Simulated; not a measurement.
# Pd2Cu2Se10K2, a composed functional: a self-consistent calculation at fixed positions

Program: an electronic-structure code (development build), plane waves with its own PAW datasets. The cell is disordered. It was generated, and needn't be a real material.

## Input

Lengths are in Å, energies in eV and positions fractional. Keys for the starting density, mixing and convergence are left out.

```yaml
crystal:
  lattice:
    - [8.234958, 2.393676, -0.699623]
    - [0.030877, 8.215663, -1.281598]
    - [-0.292906, 1.8567, 5.707574]
  atoms:
    - { symbol: Pd, position: [0.038844, 0.971633, 0.842634] }
    - { symbol: Pd, position: [0.370029, 0.380357, 0.399472] }
    - { symbol: Cu, position: [0.360763, 0.714257, 0.146802] }
    - { symbol: Cu, position: [0.105119, 0.818644, 0.437755] }
    - { symbol: Se, position: [0.184111, 0.147217, 0.500722] }
    - { symbol: Se, position: [0.396128, 0.837608, 0.694833] }
    - { symbol: Se, position: [0.051068, 0.358794, 0.099385] }
    - { symbol: Se, position: [0.699986, 0.842692, 0.589346] }
    - { symbol: Se, position: [0.541826, 0.119246, 0.770465] }
    - { symbol: Se, position: [0.869575, 0.140809, 0.180899] }
    - { symbol: Se, position: [0.305208, 0.396324, 0.860124] }
    - { symbol: Se, position: [0.630026, 0.448966, 0.06989] }
    - { symbol: Se, position: [0.287011, 0.070047, 0.060539] }
    - { symbol: Se, position: [0.572108, 0.096963, 0.229908] }
    - { symbol: K, position: [0.816649, 0.738369, 0.11846] }
    - { symbol: K, position: [0.830512, 0.386547, 0.621446] }
kpoints:
  mp_grid: { grid: [3, 3, 3], shift: [0.5, 0.0, 0.5] }
magnetization:
  spin_polarized: false
scf:
  occupations: { method: fermi_dirac }
  lower_state_search: "off"
hamiltonian:
  pseudopotentials: { kind: paw }
  xc:
    exchange: { pbe: { weight: 1.0, kappa: 1.117, mu: 0.2429 } }
    correlation: pbe
basis:
  ecutwfc: 420
```

## Result

- Free energy: -85205.6844 eV per cell, -5325.3553 eV per atom (its zero depends on the PAW datasets)
- Energy extrapolated to zero smearing: -85205.4860 eV per cell
- Valence electrons: 252
- k-points at the start of the run: 14
- Spin: not polarised

Electrons near each atom are the smooth valence density's integral over a sphere (radii in Å: Pd 1.40, Cu 1.40, Se 1.40, K 1.40). The spheres may overlap, only waves up to 11 Å⁻¹ are summed, and the values aren't ionic charges.

| Atom | Electrons |
|---|---|
| Pd 1 | 16.97 |
| Pd 2 | 16.94 |
| Cu 3 | 18.03 |
| Cu 4 | 17.97 |
| Se 5 | 14.80 |
| Se 6 | 14.73 |
| Se 7 | 14.88 |
| Se 8 | 14.87 |
| Se 9 | 14.82 |
| Se 10 | 14.82 |
| Se 11 | 14.75 |
| Se 12 | 14.80 |
| Se 13 | 14.77 |
| Se 14 | 14.82 |
| K 15 | 7.87 |
| K 16 | 7.84 |

Long-wave Fourier components of the smooth valence density, as its integral over the cell times exp(-iG·r), in electrons:

| h k l | d, Å | Re | Im |
|---|---|---|---|
| 1 0 0 | 8.199 | -18.2 | -36.8 |
| 0 1 0 | 7.829 | 36.8 | -20.3 |
| 1 1 0 | 6.771 | 9.69 | -1.05 |
| 0 0 1 | 5.909 | 15.7 | -17.2 |
| 0 1 1 | 5.179 | -23.7 | -3.03 |
| 1 0 -1 | 5.010 | -5.52 | 9.14 |
| 1 -1 0 | 4.965 | 11.4 | -2.00 |
| 1 1 1 | 4.640 | 11.9 | -32.0 |
| 1 0 1 | 4.604 | -3.14 | -1.46 |
| 0 1 -1 | 4.359 | -3.30 | -32.7 |
| 1 1 -1 | 4.286 | 7.60 | 1.40 |
| 2 1 0 | 4.186 | 8.65 | -29.6 |
| 1 -1 -1 | 4.157 | -14.0 | -0.40 |
| 2 0 0 | 4.100 | -4.31 | 2.84 |

This state isn't known to be the ground state.
